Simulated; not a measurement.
# Mo2I6, PBE with spin-orbit coupling: a self-consistent calculation at fixed positions

Program: an electronic-structure code (development build), plane waves with its own PAW datasets. The cell is a known structure type with other elements put in, then strained and with its atoms displaced. It was generated, and needn't be a real material.

## Input

Lengths are in Å, energies in eV and positions fractional. Keys for the starting density, mixing and convergence are left out.

```yaml
crystal:
  lattice:
    - [3.494148, 5.612122, 0.029203]
    - [3.600176, -5.678404, 0.002745]
    - [4.779344, -0.061205, -7.184205]
  atoms:
    - { symbol: Mo, position: [0.144987, 0.81619, 0.004872], spin: 2, spin_axis: [0.52853, 0.8489, 0.00442] }
    - { symbol: Mo, position: [0.81094, 0.08051, 0.022899], spin: 2, spin_axis: [0.52853, 0.8489, 0.00442] }
    - { symbol: I, position: [0.660842, 0.354931, 0.730586] }
    - { symbol: I, position: [0.694653, 0.269097, 0.221435] }
    - { symbol: I, position: [0.290998, 0.689595, 0.226532] }
    - { symbol: I, position: [0.363549, 0.7469, 0.750445] }
    - { symbol: I, position: [0.988339, 0.011698, 0.720915] }
    - { symbol: I, position: [0.994301, 0.988982, 0.262278] }
kpoints:
  mp_grid: { grid: [4, 4, 3], shift: [0.5, 0.5, 0.0] }
magnetization:
  noncollinear: true
  spin_orbit: true
scf:
  occupations: { method: fermi_dirac, width: 0.0358 }
hamiltonian:
  pseudopotentials: { kind: paw_fr }
  xc: pbe
basis:
  ecutwfc: 420
```

## Result

- Free energy: -55008.4815 eV per cell, -6876.0602 eV per atom (its zero depends on the PAW datasets)
- Energy extrapolated to zero smearing: -55008.4802 eV per cell
- Valence electrons: 130
- k-points at the start of the run: 48
- Spin: spinor wavefunctions
- Total spin moment of the cell: about (-0.1, 0.0, 0.0) μB

Electrons near each atom are the smooth valence density's integral over a sphere (radii in Å: Mo 1.40, I 1.40). The spheres may overlap, only waves up to 11 Å⁻¹ are summed, and the values aren't ionic charges. The spin moments are the program's own, under a smooth weight round each atom that overlaps its neighbours', so an atom can show some of a neighbour's spin and they needn't add up to the total.

| Atom | Electrons | Spin moment (x, y, z), μB |
|---|---|---|
| Mo 1 | 12.51 | 0.51, -1.18, 0.90 |
| Mo 2 | 12.40 | -0.54, 1.22, -0.90 |
| I 3 | 15.03 | 0.00, 0.00, 0.00 |
| I 4 | 15.17 | -0.01, 0.01, -0.01 |
| I 5 | 15.23 | 0.01, -0.02, 0.01 |
| I 6 | 15.15 | 0.02, -0.06, 0.04 |
| I 7 | 15.09 | -0.02, 0.03, -0.02 |
| I 8 | 15.12 | -0.01, 0.02, -0.01 |

Long-wave Fourier components of the smooth valence density, as its integral over the cell times exp(-iG·r), in electrons:

| h k l | d, Å | Re | Im |
|---|---|---|---|
| 0 0 1 | 7.206 | 23.9 | -1.87 |
| 0 1 1 | 5.840 | 8.57 | 2.16 |
| 1 0 1 | 5.741 | 6.17 | -9.58 |
| 1 -1 0 | 5.644 | -18.3 | 1.05 |
| 0 1 0 | 5.274 | 26.5 | 6.78 |
| 1 0 0 | 5.218 | 13.9 | 4.00 |
| 1 -1 -1 | 4.454 | -16.8 | -5.35 |
| 1 -1 1 | 4.433 | -8.30 | 9.99 |
| 0 1 2 | 4.042 | -3.15 | 0.46 |
| 1 0 2 | 4.001 | 12.5 | -0.63 |
| 0 0 2 | 3.603 | -49.6 | -15.8 |
| 0 1 -1 | 3.511 | 10.2 | 7.81 |
| 1 0 -1 | 3.500 | 6.00 | 7.63 |
| 1 1 1 | 3.499 | 29.1 | 4.95 |

This state isn't known to be the ground state.
